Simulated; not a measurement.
# Ag2Cd4Ga2S8, PBE: a self-consistent calculation at fixed positions

Program: an electronic-structure code (development build), plane waves with its own PAW datasets. The cell is strained, with displaced atoms. It was generated, and needn't be a real material.

## Input

Lengths are in Å, energies in eV and positions fractional. Keys for the starting density, mixing and convergence are left out.

```yaml
crystal:
  lattice:
    - [8.111839, 0.101988, -0.081632]
    - [0.086951, 6.986605, -0.097183]
    - [-0.066207, -0.092449, 6.528793]
  atoms:
    - { symbol: Ag, position: [0.002068, 0.339679, 0.509817] }
    - { symbol: Ag, position: [0.50157, 0.657223, 0.012295] }
    - { symbol: Cd, position: [0.246477, 0.832594, 0.516116] }
    - { symbol: Cd, position: [0.25486, 0.170739, 0.013179] }
    - { symbol: Cd, position: [0.752037, 0.819869, 0.51388] }
    - { symbol: Cd, position: [0.754025, 0.167082, 0.007436] }
    - { symbol: Ga, position: [0.497526, 0.322782, 0.50774] }
    - { symbol: Ga, position: [0.00589, 0.673864, 0.016579] }
    - { symbol: S, position: [0.262597, 0.172742, 0.394672] }
    - { symbol: S, position: [0.23425, 0.833363, 0.90279] }
    - { symbol: S, position: [0.733892, 0.170683, 0.387732] }
    - { symbol: S, position: [0.764274, 0.832676, 0.899343] }
    - { symbol: S, position: [0.999471, 0.673824, 0.360029] }
    - { symbol: S, position: [0.496436, 0.318219, 0.863256] }
    - { symbol: S, position: [0.501985, 0.633879, 0.390677] }
    - { symbol: S, position: [0.002124, 0.355279, 0.898225] }
kpoints:
  mp_grid: { grid: [3, 3, 3], shift: [0.5, 0.0, 0.0] }
magnetization:
  spin_polarized: false
scf:
  occupations: { method: fermi_dirac }
  lower_state_search: "off"
hamiltonian:
  pseudopotentials: { kind: paw }
  xc: pbe
basis:
  ecutwfc: 420
```

## Result

- Free energy: -62990.4687 eV per cell, -3936.9043 eV per atom (its zero depends on the PAW datasets)
- Energy extrapolated to zero smearing: -62990.4686 eV per cell
- Valence electrons: 192
- k-points at the start of the run: 14
- Spin: not polarised

Electrons near each atom are the smooth valence density's integral over a sphere (radii in Å: Ag 1.40, Cd 1.40, Ga 1.40, S 1.32). The spheres may overlap, only waves up to 11 Å⁻¹ are summed, and the values aren't ionic charges.

| Atom | Electrons |
|---|---|
| Ag 1 | 18.05 |
| Ag 2 | 18.06 |
| Cd 3 | 18.74 |
| Cd 4 | 18.84 |
| Cd 5 | 18.77 |
| Cd 6 | 18.83 |
| Ga 7 | 12.22 |
| Ga 8 | 12.21 |
| S 9 | 5.42 |
| S 10 | 5.41 |
| S 11 | 5.38 |
| S 12 | 5.41 |
| S 13 | 5.47 |
| S 14 | 5.43 |
| S 15 | 5.39 |
| S 16 | 5.39 |

Long-wave Fourier components of the smooth valence density, as the integral over the cell of the density times exp(-iG·r), in electrons:

| h k l | d, Å | Re | Im |
|---|---|---|---|
| 1 0 0 | 8.109 | 0.58 | -0.78 |
| 0 1 0 | 6.983 | 3.90 | -0.31 |
| 0 0 1 | 6.526 | 0.63 | -0.61 |
| 1 1 0 | 5.357 | -0.80 | -4.88 |
| 1 -1 0 | 5.228 | 1.56 | 3.85 |
| 1 0 -1 | 5.134 | -8.31 | -0.27 |
| 1 0 1 | 5.036 | -8.56 | 0.38 |
| 0 1 -1 | 4.835 | 1.53 | -12.0 |
| 0 1 1 | 4.703 | 0.56 | -9.54 |
| 1 1 -1 | 4.212 | 6.48 | 0.97 |
| 1 -1 1 | 4.096 | 4.12 | 1.12 |
| 1 1 1 | 4.073 | 6.82 | 0.98 |
| 1 -1 -1 | 4.064 | 4.81 | 2.61 |
| 2 0 0 | 4.054 | -12.2 | 0.09 |

This state isn't known to be the ground state.
